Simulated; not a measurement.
# C2B4Li4, r2SCAN: a self-consistent calculation at fixed positions

Program: an electronic-structure code (development build), plane waves with its own PAW datasets. The cell is strained, with displaced atoms. It was generated, and needn't be a real material.

## Input

Lengths are in Å, energies in eV and positions fractional. Keys for the starting density, mixing and convergence are left out.

```yaml
crystal:
  lattice:
    - [4.128709, -0.004776, -0.004404]
    - [-0.004776, 4.128258, 0.002026]
    - [-0.00756, 0.003478, 7.098976]
  atoms:
    - { symbol: C, position: [0.990254, 0.502265, 0.214843] }
    - { symbol: C, position: [0.504746, 0.99381, 0.778651] }
    - { symbol: B, position: [0.233233, 0.49647, 0.044213] }
    - { symbol: B, position: [0.504374, 0.762309, 0.950789] }
    - { symbol: B, position: [0.755124, 0.501704, 0.053701] }
    - { symbol: B, position: [0.502026, 0.238754, 0.953095] }
    - { symbol: Li, position: [0.999713, 0.991669, 0.496342] }
    - { symbol: Li, position: [0.495637, 0.501119, 0.505559] }
    - { symbol: Li, position: [0.502713, 0.998041, 0.212296] }
    - { symbol: Li, position: [0.004038, 0.494289, 0.786111] }
kpoints:
  mp_grid: { grid: [4, 4, 3], shift: [0.5, 0.5, 0.5] }
magnetization:
  spin_polarized: false
scf:
  occupations: { method: fermi_dirac }
  lower_state_search: "off"
hamiltonian:
  pseudopotentials: { kind: paw }
  xc: r2scan
basis:
  ecutwfc: 500
```

## Result

- Free energy: -1945.6122 eV per cell, -194.5612 eV per atom (its zero depends on the PAW datasets)
- Energy extrapolated to zero smearing: -1945.5824 eV per cell
- Valence electrons: 32
- k-points at the start of the run: 24
- Spin: not polarised

Electrons near each atom are the smooth valence density's integral over a sphere (radii in Å: C 1.06, B 1.15, Li 1.40). The spheres may overlap, only waves up to 11 Å⁻¹ are summed, and the values aren't ionic charges.

| Atom | Electrons |
|---|---|
| C 1 | 3.89 |
| C 2 | 3.81 |
| B 3 | 3.48 |
| B 4 | 3.53 |
| B 5 | 3.66 |
| B 6 | 3.48 |
| Li 7 | 2.44 |
| Li 8 | 2.38 |
| Li 9 | 2.90 |
| Li 10 | 2.88 |

Long-wave Fourier components of the smooth valence density, as its integral over the cell times exp(-iG·r), in electrons:

| h k l | d, Å | Re | Im |
|---|---|---|---|
| 0 0 1 | 7.099 | 7.56 | 0.05 |
| 1 0 0 | 4.129 | -3.64 | 0.30 |
| 0 1 0 | 4.128 | -3.64 | 0.21 |
| 1 0 -1 | 3.572 | -3.31 | 2.98 |
| 0 1 1 | 3.570 | -3.21 | 2.51 |
| 0 1 -1 | 3.567 | -3.20 | -2.79 |
| 1 0 1 | 3.566 | -2.79 | -2.71 |
| 0 0 2 | 3.550 | 0.91 | -0.36 |
| 1 -1 0 | 2.923 | -4.92 | 0.11 |
| 1 1 0 | 2.916 | -5.06 | -0.02 |
| 1 -1 -1 | 2.705 | -4.77 | 0.05 |
| 1 -1 1 | 2.700 | -5.65 | 0.07 |
| 1 1 -1 | 2.698 | -5.23 | -0.17 |
| 1 1 1 | 2.696 | -5.44 | -0.13 |

This state isn't known to be the ground state.
